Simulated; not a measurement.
# Co4Ta2Ga2, PBE with spin-orbit coupling: a self-consistent calculation at fixed positions

Program: an electronic-structure code (development build), plane waves with its own PAW datasets. The cell is strained, with displaced atoms. It was generated, and needn't be a real material.

## Input

Lengths are in Å, energies in eV and positions fractional. Keys for the starting density, mixing and convergence are left out.

```yaml
crystal:
  lattice:
    - [-2.933486, 5.801761, 2.868085]
    - [2.993916, -0.114845, 3.158205]
    - [2.905481, 2.900084, -0.026411]
  atoms:
    - { symbol: Co, position: [0.108849, 0.350187, 0.25231], spin: 3, spin_axis: [-0.41283, 0.81649, 0.40363] }
    - { symbol: Co, position: [0.608163, 0.83896, 0.306883], spin: 3, spin_axis: [-0.41283, 0.81649, 0.40363] }
    - { symbol: Co, position: [0.390882, 0.128656, 0.744189], spin: 3, spin_axis: [-0.41283, 0.81649, 0.40363] }
    - { symbol: Co, position: [0.881908, 0.625963, 0.748342], spin: 3, spin_axis: [-0.41283, 0.81649, 0.40363] }
    - { symbol: Ta, position: [0.258549, 0.777529, 0.495321] }
    - { symbol: Ta, position: [0.760791, 0.259504, 0.501208] }
    - { symbol: Ga, position: [0.996252, 0.029776, 0.979588] }
    - { symbol: Ga, position: [0.487792, 0.497738, 0.973103] }
kpoints:
  mp_grid: { grid: [3, 5, 5], shift: [0.0, 0.0, 0.5] }
magnetization:
  noncollinear: true
  spin_orbit: true
scf:
  occupations: { method: fermi_dirac }
hamiltonian:
  pseudopotentials: { kind: paw_fr }
  xc: pbe
basis:
  ecutwfc: 420
```

## Result

The moments were held by a constraint that the input above leaves out: spin_locking {"lock_directions": true}.

- Free energy: -47983.2370 eV per cell, -5997.9046 eV per atom (its zero depends on the PAW datasets)
- Energy extrapolated to zero smearing: -47983.1413 eV per cell
- Valence electrons: 120
- k-points at the start of the run: 75
- Spin: spinor wavefunctions
- Total spin moment of the cell: about (-1.1, 2.2, 1.1) μB

Electrons near each atom are the smooth valence density's integral over a sphere (radii in Å: Co 1.39, Ta 1.40, Ga 1.40). The spheres may overlap, only waves up to 11 Å⁻¹ are summed, and the values aren't ionic charges. The spin moments are the program's own, under a smooth weight round each atom that overlaps its neighbours', so an atom can show some of a neighbour's spin and they needn't add up to the total.

| Atom | Electrons | Spin moment (x, y, z), μB |
|---|---|---|
| Co 1 | 17.14 | -0.28, 0.55, 0.27 |
| Co 2 | 17.09 | -0.27, 0.54, 0.27 |
| Co 3 | 17.08 | -0.27, 0.54, 0.27 |
| Co 4 | 17.03 | -0.28, 0.56, 0.28 |
| Ta 5 | 11.42 | 0.01, -0.01, -0.01 |
| Ta 6 | 11.45 | 0.01, -0.02, -0.01 |
| Ga 7 | 12.48 | -0.01, 0.01, 0.01 |
| Ga 8 | 12.53 | -0.01, 0.01, 0.01 |

Long-wave Fourier components of the smooth valence density, as the integral over the cell of the density times exp(-iG·r), in electrons:

| h k l | d, Å | Re | Im |
|---|---|---|---|
| 1 0 0 | 6.720 | -0.45 | -0.01 |
| 0 1 0 | 3.802 | -0.23 | -1.77 |
| 1 -1 0 | 3.578 | 4.77 | 1.75 |
| 1 0 1 | 3.569 | 2.48 | -4.72 |
| 0 1 1 | 3.553 | -3.17 | -4.89 |
| 0 0 1 | 3.440 | -1.45 | 3.58 |
| 1 1 1 | 3.401 | -0.30 | 4.34 |
| 2 0 0 | 3.360 | 13.8 | 4.01 |
| 1 1 0 | 3.093 | -18.4 | -8.41 |
| 1 -1 -1 | 2.933 | -18.9 | -0.08 |
| 2 0 1 | 2.925 | -19.4 | 5.46 |
| 2 -1 0 | 2.759 | -0.60 | 2.05 |
| 1 0 -1 | 2.724 | 4.55 | -1.46 |
| 2 1 1 | 2.692 | -0.90 | -0.53 |
